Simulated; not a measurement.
# TiS2Li, a composed functional: a self-consistent calculation at fixed positions

Program: an electronic-structure code (development build), plane waves with its own PAW datasets. The cell is strained, with displaced atoms. It was generated, and needn't be a real material.

## Input

Lengths are in Å, energies in eV and positions fractional. Keys for the starting density, mixing and convergence are left out.

```yaml
crystal:
  lattice:
    - [1.668289, 2.819145, -0.060086]
    - [-1.765782, 2.875432, -0.003081]
    - [-0.101979, -0.065241, 6.360195]
  atoms:
    - { symbol: Ti, position: [0.953328, 0.995175, 0.994063] }
    - { symbol: S, position: [0.359423, 0.354319, 0.236415] }
    - { symbol: S, position: [0.651324, 0.676372, 0.762852] }
    - { symbol: Li, position: [0.016772, 0.97874, 0.493323] }
kpoints:
  mp_grid: { grid: [6, 6, 3], shift: [0.0, 0.0, 0.0] }
magnetization:
  spin_polarized: false
scf:
  occupations: { method: cold, width: 0.0419 }
  lower_state_search: "off"
hamiltonian:
  pseudopotentials: { kind: paw }
  xc: { exchange: { rpbe: 0.87, rpw86: 0.13 }, correlation: lda }
basis:
  ecutwfc: 420
```

## Result

- Free energy: -4589.9677 eV per cell, -1147.4919 eV per atom (its zero depends on the PAW datasets)
- Energy extrapolated to zero smearing: -4589.9677 eV per cell
- Valence electrons: 27
- k-points at the start of the run: 56
- Spin: not polarised

Electrons near each atom are the smooth valence density's integral over a sphere (radii in Å: Ti 1.40, S 1.32, Li 1.40). The spheres may overlap, only waves up to 11 Å⁻¹ are summed, and the values aren't ionic charges.

| Atom | Electrons |
|---|---|
| Ti 1 | 11.13 |
| S 2 | 5.56 |
| S 3 | 5.60 |
| Li 4 | 2.81 |

Long-wave Fourier components of the smooth valence density, as its integral over the cell times exp(-iG·r), in electrons:

| h k l | d, Å | Re | Im |
|---|---|---|---|
| 0 0 1 | 6.356 | 8.75 | 0.28 |
| 0 0 2 | 3.178 | 3.55 | 0.71 |
| 0 1 0 | 2.984 | 6.29 | 0.76 |
| 1 0 0 | 2.895 | 5.51 | 1.98 |
| 1 1 0 | 2.846 | 6.74 | 2.53 |
| 0 1 1 | 2.719 | 0.97 | 0.54 |
| 0 1 -1 | 2.683 | 8.45 | -0.56 |
| 1 0 -1 | 2.675 | 7.94 | 1.84 |
| 1 1 -1 | 2.619 | 0.55 | 2.43 |
| 1 0 1 | 2.597 | 0.97 | 2.35 |
| 1 1 1 | 2.576 | 7.86 | 1.69 |
| 0 1 2 | 2.194 | 7.78 | 0.83 |
| 1 0 -2 | 2.183 | 8.57 | 0.78 |
| 0 1 -2 | 2.157 | 8.40 | -0.33 |

This state isn't known to be the ground state.
